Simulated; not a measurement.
# Pb2Tl4Hf2Se8, r2SCAN: a self-consistent calculation at fixed positions

Program: an electronic-structure code (development build), plane waves with its own PAW datasets. The cell is a slab in vacuum. It was generated, and needn't be a real material.

## Input

Lengths are in Å, energies in eV and positions fractional. Keys for the starting density, mixing and convergence are left out.

```yaml
crystal:
  lattice:
    - [8.645692, 0.0, 0.0]
    - [-4.312842, 8.127412, 0.0]
    - [0.0, 0.0, 22.3801152]
  atoms:
    - { symbol: Pb, position: [0.678528, 0.100559, 0.45788079] }
    - { symbol: Pb, position: [0.497302, 0.248929, 0.62019856] }
    - { symbol: Tl, position: [0.673081, 0.617034, 0.47175493] }
    - { symbol: Tl, position: [0.181372, 0.607556, 0.46569553] }
    - { symbol: Tl, position: [0.525872, 0.780987, 0.60635848] }
    - { symbol: Tl, position: [0.015508, 0.756276, 0.61989451] }
    - { symbol: Hf, position: [0.17654, 0.099669, 0.45817237] }
    - { symbol: Hf, position: [0.992804, 0.230001, 0.6163132] }
    - { symbol: Se, position: [0.286467, 0.380897, 0.53929222] }
    - { symbol: Se, position: [0.006838, 0.819185, 0.38652211] }
    - { symbol: Se, position: [0.883402, 0.967725, 0.53818567] }
    - { symbol: Se, position: [0.021385, 0.233143, 0.38400996] }
    - { symbol: Se, position: [0.487054, 0.262733, 0.39988535] }
    - { symbol: Se, position: [0.301645, 0.962359, 0.52767269] }
    - { symbol: Se, position: [0.550688, 0.789402, 0.37980144] }
    - { symbol: Se, position: [0.854729, 0.421173, 0.53862347] }
kpoints:
  mp_grid: { grid: [3, 3, 1], shift: [0.0, 0.5, 0.0] }
magnetization:
  spin_polarized: false
scf:
  occupations: { method: fermi_dirac, width: 0.0232 }
  lower_state_search: "off"
hamiltonian:
  pseudopotentials: { kind: paw }
  xc: r2scan
efield:
  axis: 3
  dipole_correction: true
basis:
  ecutwfc: 500
```

## Result

- Free energy: -144968.8602 eV per cell, -9060.5538 eV per atom (its zero depends on the PAW datasets)
- Energy extrapolated to zero smearing: -144968.8419 eV per cell
- Valence electrons: 260
- k-points at the start of the run: 5
- Spin: not polarised

Electrons near each atom are the smooth valence density's integral over a sphere (radii in Å: Pb 1.40, Tl 1.40, Hf 1.40, Se 1.40). The spheres may overlap, only waves up to 11 Å⁻¹ are summed, and the values aren't ionic charges.

| Atom | Electrons |
|---|---|
| Pb 1 | 11.84 |
| Pb 2 | 11.80 |
| Tl 3 | 11.15 |
| Tl 4 | 11.13 |
| Tl 5 | 11.12 |
| Tl 6 | 11.15 |
| Hf 7 | 23.72 |
| Hf 8 | 23.50 |
| Se 9 | 14.94 |
| Se 10 | 14.76 |
| Se 11 | 15.02 |
| Se 12 | 14.82 |
| Se 13 | 14.88 |
| Se 14 | 15.04 |
| Se 15 | 14.69 |
| Se 16 | 14.85 |

Long-wave Fourier components of the smooth valence density, as its integral over the cell times exp(-iG·r), in electrons:

| h k l | d, Å | Re | Im |
|---|---|---|---|
| 0 0 1 | 22.380 | -222 | 0.80 |
| 0 0 2 | 11.190 | 128 | 0.60 |
| 0 1 0 | 8.127 | 33.4 | -32.6 |
| 0 1 1 | 7.639 | -18.5 | 21.0 |
| 0 1 -1 | 7.639 | -38.3 | 35.4 |
| 1 0 0 | 7.637 | 29.2 | -15.1 |
| 1 -1 0 | 7.629 | 28.3 | 5.33 |
| 0 0 3 | 7.460 | -26.2 | -3.45 |
| 1 0 1 | 7.228 | -26.8 | 24.1 |
| 1 0 -1 | 7.228 | -21.8 | 6.28 |
| 1 -1 1 | 7.221 | -29.9 | -10.1 |
| 1 -1 -1 | 7.221 | -18.7 | 6.77 |
| 0 1 2 | 6.576 | 3.32 | -4.99 |
| 0 1 -2 | 6.576 | 28.8 | -29.1 |

This state isn't known to be the ground state.
